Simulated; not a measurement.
# Sb4Se4I4, PBE: a self-consistent calculation at fixed positions

Program: an electronic-structure code (development build), plane waves with its own PAW datasets. The cell is strained, with displaced atoms. It was generated, and needn't be a real material.

## Input

Lengths are in Å, energies in eV and positions fractional. Keys for the starting density, mixing and convergence are left out.

```yaml
crystal:
  lattice:
    - [8.730118, 0.100387, -0.129785]
    - [0.047631, 4.205905, -0.079314]
    - [-0.15536, -0.2001, 10.267329]
  atoms:
    - { symbol: Sb, position: [0.129991, 0.239727, 0.123151] }
    - { symbol: Sb, position: [0.373848, 0.743222, 0.624704] }
    - { symbol: Sb, position: [0.613062, 0.235241, 0.372759] }
    - { symbol: Sb, position: [0.87361, 0.736127, 0.881114] }
    - { symbol: Se, position: [0.83019, 0.24574, 0.033069] }
    - { symbol: Se, position: [0.662706, 0.783292, 0.534841] }
    - { symbol: Se, position: [0.339551, 0.271384, 0.447791] }
    - { symbol: Se, position: [0.156103, 0.733933, 0.954474] }
    - { symbol: I, position: [0.508334, 0.260776, 0.825596] }
    - { symbol: I, position: [0.987111, 0.743928, 0.325637] }
    - { symbol: I, position: [0.016756, 0.25847, 0.6788] }
    - { symbol: I, position: [0.492759, 0.743096, 0.173272] }
kpoints:
  mp_grid: { grid: [2, 4, 2], shift: [0.5, 0.0, 0.5] }
magnetization:
  spin_polarized: false
scf:
  occupations: { method: fermi_dirac }
  lower_state_search: "off"
hamiltonian:
  pseudopotentials: { kind: paw }
  xc: pbe
basis:
  ecutwfc: 420
```

## Result

- Free energy: -77868.9029 eV per cell, -6489.0752 eV per atom (its zero depends on the PAW datasets)
- Energy extrapolated to zero smearing: -77868.9018 eV per cell
- Valence electrons: 192
- k-points at the start of the run: 8
- Spin: not polarised

Electrons near each atom are the smooth valence density's integral over a sphere (radii in Å: Sb 1.40, Se 1.40, I 1.40). The spheres may overlap, only waves up to 11 Å⁻¹ are summed, and the values aren't ionic charges.

| Atom | Electrons |
|---|---|
| Sb 1 | 12.87 |
| Sb 2 | 12.86 |
| Sb 3 | 13.01 |
| Sb 4 | 13.01 |
| Se 5 | 15.02 |
| Se 6 | 15.00 |
| Se 7 | 15.03 |
| Se 8 | 15.03 |
| I 9 | 15.05 |
| I 10 | 15.05 |
| I 11 | 15.06 |
| I 12 | 15.08 |

Long-wave Fourier components of the smooth valence density, as its integral over the cell times exp(-iG·r), in electrons:

| h k l | d, Å | Re | Im |
|---|---|---|---|
| 0 0 1 | 10.258 | 1.30 | -0.63 |
| 1 0 0 | 8.726 | -1.32 | -0.50 |
| 1 0 -1 | 6.745 | 28.5 | -1.18 |
| 1 0 1 | 6.552 | 28.9 | 3.65 |
| 0 0 2 | 5.129 | 15.4 | 4.79 |
| 1 0 -2 | 4.480 | 12.9 | 2.94 |
| 1 0 2 | 4.366 | -11.8 | 3.15 |
| 2 0 0 | 4.363 | 28.5 | -1.53 |
| 0 1 0 | 4.203 | -2.28 | -0.18 |
| 2 0 -1 | 4.058 | 10.5 | -0.09 |
| 2 0 1 | 3.973 | -13.4 | -0.69 |
| 0 1 -1 | 3.942 | -4.00 | 1.15 |
| 0 1 1 | 3.838 | -1.11 | -2.50 |
| 1 1 0 | 3.819 | -2.85 | 6.56 |

This state isn't known to be the ground state.
